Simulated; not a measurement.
# B4V3, PBE: a self-consistent calculation at fixed positions

Program: an electronic-structure code (development build), plane waves with its own PAW datasets. The cell is disordered. It was generated, and needn't be a real material.

## Input

Lengths are in Å, energies in eV and positions fractional. Keys for the starting density, mixing and convergence are left out.

```yaml
crystal:
  lattice:
    - [3.530982, 0.026909, -0.450431]
    - [0.059256, 3.931244, -0.035595]
    - [0.42346, 0.568963, 4.405297]
  atoms:
    - { symbol: B, position: [0.171295, 0.774677, 0.825319] }
    - { symbol: B, position: [0.171176, 0.662062, 0.443268] }
    - { symbol: V, position: [0.669203, 0.938042, 0.456913] }
    - { symbol: V, position: [0.77069, 0.406086, 0.74205] }
    - { symbol: V, position: [0.169945, 0.204178, 0.158309] }
    - { symbol: B, position: [0.578514, 0.939956, 0.927492] }
    - { symbol: B, position: [0.869159, 0.658536, 0.132901] }
kpoints:
  mp_grid: { grid: [5, 5, 4], shift: [0.0, 0.5, 0.5] }
magnetization:
  spin_polarized: false
scf:
  occupations: { method: fermi_dirac }
  lower_state_search: "off"
hamiltonian:
  pseudopotentials: { kind: paw }
  xc: pbe
basis:
  ecutwfc: 420
```

## Result

- Free energy: -9358.8044 eV per cell, -1336.9721 eV per atom (its zero depends on the PAW datasets)
- Energy extrapolated to zero smearing: -9358.7394 eV per cell
- Valence electrons: 51
- k-points at the start of the run: 50
- Spin: not polarised

Electrons near each atom are the smooth valence density's integral over a sphere (radii in Å: B 1.15, V 1.40). The spheres may overlap, only waves up to 11 Å⁻¹ are summed, and the values aren't ionic charges.

| Atom | Electrons |
|---|---|
| B 1 | 3.32 |
| B 2 | 3.38 |
| V 3 | 13.38 |
| V 4 | 13.11 |
| V 5 | 12.97 |
| B 6 | 3.57 |
| B 7 | 3.62 |

Long-wave Fourier components of the smooth valence density, as the integral over the cell of the density times exp(-iG·r), in electrons:

| h k l | d, Å | Re | Im |
|---|---|---|---|
| 0 0 1 | 4.427 | -2.58 | -0.64 |
| 0 1 0 | 3.902 | 3.79 | -5.28 |
| 1 0 0 | 3.557 | 2.49 | 8.39 |
| 0 1 1 | 3.120 | -5.84 | -16.3 |
| 1 0 -1 | 2.818 | 16.0 | -7.20 |
| 0 1 -1 | 2.766 | -2.98 | 2.77 |
| 1 0 1 | 2.729 | -5.74 | -10.9 |
| 1 1 0 | 2.665 | -8.79 | -5.85 |
| 1 -1 0 | 2.593 | -1.06 | 2.60 |
| 1 -1 -1 | 2.347 | -3.06 | 4.88 |
| 1 1 1 | 2.344 | 4.08 | 2.34 |
| 1 1 -1 | 2.227 | -2.04 | -15.1 |
| 0 0 2 | 2.214 | -2.87 | -2.22 |
| 1 -1 1 | 2.143 | 11.2 | -14.7 |

This state isn't known to be the ground state.
